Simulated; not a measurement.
# Bi6Ge6O4, PBEsol: a self-consistent calculation at fixed positions

Program: an electronic-structure code (development build), plane waves with its own PAW datasets. The cell is a known structure type with other elements put in, then strained and with its atoms displaced. It was generated, and needn't be a real material.

## Input

Lengths are in Å, energies in eV and positions fractional. Keys for the starting density, mixing and convergence are left out.

```yaml
crystal:
  lattice:
    - [0.012911, 3.831408, 0.011504]
    - [3.849018, 0.012911, -0.010091]
    - [1.983469, 1.862304, -19.95498]
  atoms:
    - { symbol: Bi, position: [0.05507, 0.053708, 0.886799] }
    - { symbol: Bi, position: [0.924978, 0.944535, 0.113458] }
    - { symbol: Bi, position: [0.216316, 0.206398, 0.58585] }
    - { symbol: Bi, position: [0.788806, 0.779876, 0.419218] }
    - { symbol: Bi, position: [0.38366, 0.390967, 0.234234] }
    - { symbol: Bi, position: [0.620447, 0.628518, 0.76388] }
    - { symbol: Ge, position: [0.139762, 0.146505, 0.709495] }
    - { symbol: Ge, position: [0.863439, 0.853158, 0.289029] }
    - { symbol: Ge, position: [0.283494, 0.303024, 0.424655] }
    - { symbol: Ge, position: [0.713151, 0.71726, 0.57818] }
    - { symbol: Ge, position: [0.473222, 0.484312, 0.046096] }
    - { symbol: Ge, position: [0.517776, 0.516183, 0.955314] }
    - { symbol: O, position: [0.571612, 0.070596, 0.830258] }
    - { symbol: O, position: [0.076216, 0.577419, 0.83171] }
    - { symbol: O, position: [0.412885, 0.910517, 0.171826] }
    - { symbol: O, position: [0.923873, 0.417607, 0.172171] }
kpoints:
  mp_grid: { grid: [5, 5, 1], shift: [0.0, 0.0, 0.0] }
magnetization:
  spin_polarized: false
scf:
  occupations: { method: fermi_dirac }
  lower_state_search: "off"
hamiltonian:
  pseudopotentials: { kind: paw }
  xc: pbesol
basis:
  ecutwfc: 420
```

## Result

- Free energy: -101202.4671 eV per cell, -6325.1542 eV per atom (its zero depends on the PAW datasets)
- Energy extrapolated to zero smearing: -101202.3559 eV per cell
- Valence electrons: 198
- k-points at the start of the run: 13
- Spin: not polarised

Electrons near each atom are the smooth valence density's integral over a sphere (radii in Å: Bi 1.40, Ge 1.40, O 0.95). The spheres may overlap, only waves up to 11 Å⁻¹ are summed, and the values aren't ionic charges.

| Atom | Electrons |
|---|---|
| Bi 1 | 12.89 |
| Bi 2 | 12.85 |
| Bi 3 | 13.12 |
| Bi 4 | 13.09 |
| Bi 5 | 12.88 |
| Bi 6 | 12.83 |
| Ge 7 | 13.02 |
| Ge 8 | 12.92 |
| Ge 9 | 12.94 |
| Ge 10 | 12.95 |
| Ge 11 | 13.82 |
| Ge 12 | 13.79 |
| O 13 | 5.69 |
| O 14 | 5.68 |
| O 15 | 5.69 |
| O 16 | 5.69 |

Long-wave Fourier components of the smooth valence density, as its integral over the cell times exp(-iG·r), in electrons:

| h k l | d, Å | Re | Im |
|---|---|---|---|
| 0 0 1 | 19.955 | 6.14 | 0.37 |
| 0 0 2 | 9.978 | -7.66 | -1.22 |
| 0 0 3 | 6.652 | -12.2 | 0.63 |
| 0 0 4 | 4.989 | -6.39 | 1.99 |
| 0 0 5 | 3.991 | 18.9 | -2.93 |
| 0 1 1 | 3.833 | -3.31 | 2.00 |
| 0 1 0 | 3.829 | -5.94 | 1.95 |
| 1 0 0 | 3.816 | -4.41 | -0.02 |
| 1 0 1 | 3.812 | -5.03 | 0.02 |
| 0 1 2 | 3.703 | -18.9 | -1.83 |
| 0 1 -1 | 3.692 | -17.4 | -2.27 |
| 1 0 -1 | 3.688 | -18.2 | 0.22 |
| 1 0 2 | 3.676 | -17.8 | 0.84 |
| 0 1 3 | 3.474 | -8.85 | 0.61 |

This state isn't known to be the ground state.
